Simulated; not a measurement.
# Sc2Ce2Si2, PBE: a self-consistent calculation at fixed positions

Program: an electronic-structure code (development build), plane waves with its own PAW datasets. The cell matches entry 9008356 of the Crystallography Open Database, at 0.981 times its volume per atom.

## Input

Lengths are in Å, energies in eV and positions fractional. Keys for the starting density, mixing and convergence are left out.

```yaml
crystal:
  lattice:
    - [0.0, 4.26771, 0.0]
    - [4.26771, 0.0, 0.0]
    - [2.133855, 2.133855, -7.839868]
  atoms:
    - { symbol: Sc, position: [0.5, 0.0, 0.0] }
    - { symbol: Sc, position: [0.0, 0.5, 0.0] }
    - { symbol: Ce, position: [0.326, 0.326, 0.348] }
    - { symbol: Ce, position: [0.674, 0.674, 0.652] }
    - { symbol: Si, position: [0.124, 0.124, 0.752] }
    - { symbol: Si, position: [0.876, 0.876, 0.248] }
kpoints:
  mp_grid: { grid: [5, 5, 3], shift: [0.5, 0.5, 0.5] }
magnetization:
  spin_polarized: false
scf:
  occupations: { method: fermi_dirac }
  lower_state_search: "off"
hamiltonian:
  pseudopotentials: { kind: paw }
  xc: pbe
basis:
  ecutwfc: 420
```

## Result

- Free energy: -18697.8494 eV per cell, -3116.3082 eV per atom (its zero depends on the PAW datasets)
- Energy extrapolated to zero smearing: -18697.5573 eV per cell
- Valence electrons: 54
- k-points at the start of the run: 24
- Spin: not polarised

Electrons near each atom are the smooth valence density's integral over a sphere (radii in Å: Sc 1.40, Ce 1.40, Si 1.40). The spheres may overlap, only waves up to 11 Å⁻¹ are summed, and the values aren't ionic charges.

| Atom | Electrons |
|---|---|
| Sc 1 | 9.61 |
| Sc 2 | 9.61 |
| Ce 3 | 9.31 |
| Ce 4 | 9.31 |
| Si 5 | 3.33 |
| Si 6 | 3.33 |

Long-wave Fourier components of the smooth valence density, as its integral over the cell times exp(-iG·r), in electrons:

| h k l | d, Å | Re | Im |
|---|---|---|---|
| 0 0 1 | 7.840 | 8.19 | 0.00 |
| 0 1 0 | 4.118 | -3.39 | 0.00 |
| 0 1 1 | 4.118 | -3.39 | 0.00 |
| 1 0 0 | 4.118 | -3.39 | 0.00 |
| 1 0 1 | 4.118 | -3.39 | 0.00 |
| 0 0 2 | 3.920 | 6.93 | 0.00 |
| 0 1 2 | 3.306 | 8.44 | 0.00 |
| 0 1 -1 | 3.306 | 8.44 | 0.00 |
| 1 0 2 | 3.306 | 8.44 | 0.00 |
| 1 0 -1 | 3.306 | 8.44 | 0.00 |
| 1 1 1 | 3.018 | -1.24 | 0.00 |
| 1 -1 0 | 3.018 | -1.24 | 0.00 |
| 1 1 0 | 2.816 | -16.5 | 0.00 |
| 1 1 2 | 2.816 | -16.5 | 0.00 |

This state isn't known to be the ground state.
